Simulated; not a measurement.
# Ni4Mn2Sb2, r2SCAN: a self-consistent calculation at fixed positions

Program: an electronic-structure code (development build), plane waves with its own PAW datasets. The cell is strained, with displaced atoms. It was generated, and needn't be a real material.

## Input

Lengths are in Å, energies in eV and positions fractional. Keys for the starting density, mixing and convergence are left out.

```yaml
crystal:
  lattice:
    - [-2.820033, 0.004746, 2.958996]
    - [2.807646, -0.035326, 2.946609]
    - [-0.040072, 6.124084, -0.03058]
  atoms:
    - { symbol: Ni, position: [0.981192, 0.507545, 0.247586] }
    - { symbol: Ni, position: [0.489732, 0.987169, 0.746162] }
    - { symbol: Ni, position: [0.989517, 0.50264, 0.744929] }
    - { symbol: Ni, position: [0.508015, 0.993158, 0.256392] }
    - { symbol: Mn, position: [0.000582, 0.994272, 0.50372] }
    - { symbol: Mn, position: [0.488092, 0.51071, 0.991383] }
    - { symbol: Sb, position: [0.000932, 0.01236, 0.008631] }
    - { symbol: Sb, position: [0.47493, 0.498761, 0.502805] }
kpoints:
  mp_grid: { grid: [5, 5, 3], shift: [0.0, 0.5, 0.5] }
magnetization:
  spin_polarized: false
scf:
  occupations: { method: fermi_dirac }
  lower_state_search: "off"
hamiltonian:
  pseudopotentials: { kind: paw }
  xc: r2scan
basis:
  ecutwfc: 500
```

## Result

- Free energy: -44184.3443 eV per cell, -5523.0430 eV per atom (its zero depends on the PAW datasets)
- Energy extrapolated to zero smearing: -44184.1239 eV per cell
- Valence electrons: 132
- k-points at the start of the run: 38
- Spin: not polarised

Electrons near each atom are the smooth valence density's integral over a sphere (radii in Å: Ni 1.38, Mn 1.40, Sb 1.40). The spheres may overlap, only waves up to 11 Å⁻¹ are summed, and the values aren't ionic charges.

| Atom | Electrons |
|---|---|
| Ni 1 | 18.05 |
| Ni 2 | 18.06 |
| Ni 3 | 18.05 |
| Ni 4 | 18.05 |
| Mn 5 | 14.79 |
| Mn 6 | 14.74 |
| Sb 7 | 13.51 |
| Sb 8 | 13.56 |

Long-wave Fourier components of the smooth valence density, as the integral over the cell of the density times exp(-iG·r), in electrons:

| h k l | d, Å | Re | Im |
|---|---|---|---|
| 0 0 1 | 6.123 | -1.39 | 0.58 |
| 1 0 0 | 4.083 | 0.08 | -0.14 |
| 0 1 0 | 4.065 | -0.06 | 3.22 |
| 0 1 -1 | 3.413 | -3.43 | 0.70 |
| 1 0 1 | 3.401 | 0.15 | -0.31 |
| 1 0 -1 | 3.393 | -4.83 | 1.65 |
| 0 1 1 | 3.361 | -3.84 | -1.45 |
| 0 0 2 | 3.062 | -16.1 | -1.51 |
| 1 1 0 | 2.953 | -16.1 | -2.39 |
| 1 -1 0 | 2.814 | -16.1 | 1.07 |
| 1 1 -1 | 2.670 | -0.52 | -2.76 |
| 1 1 1 | 2.649 | 2.71 | -1.59 |
| 1 -1 1 | 2.570 | 0.85 | 1.33 |
| 1 -1 -1 | 2.543 | 1.09 | 0.81 |

This state isn't known to be the ground state. Spin polarisation was switched off, and a magnetic state may lie much lower.
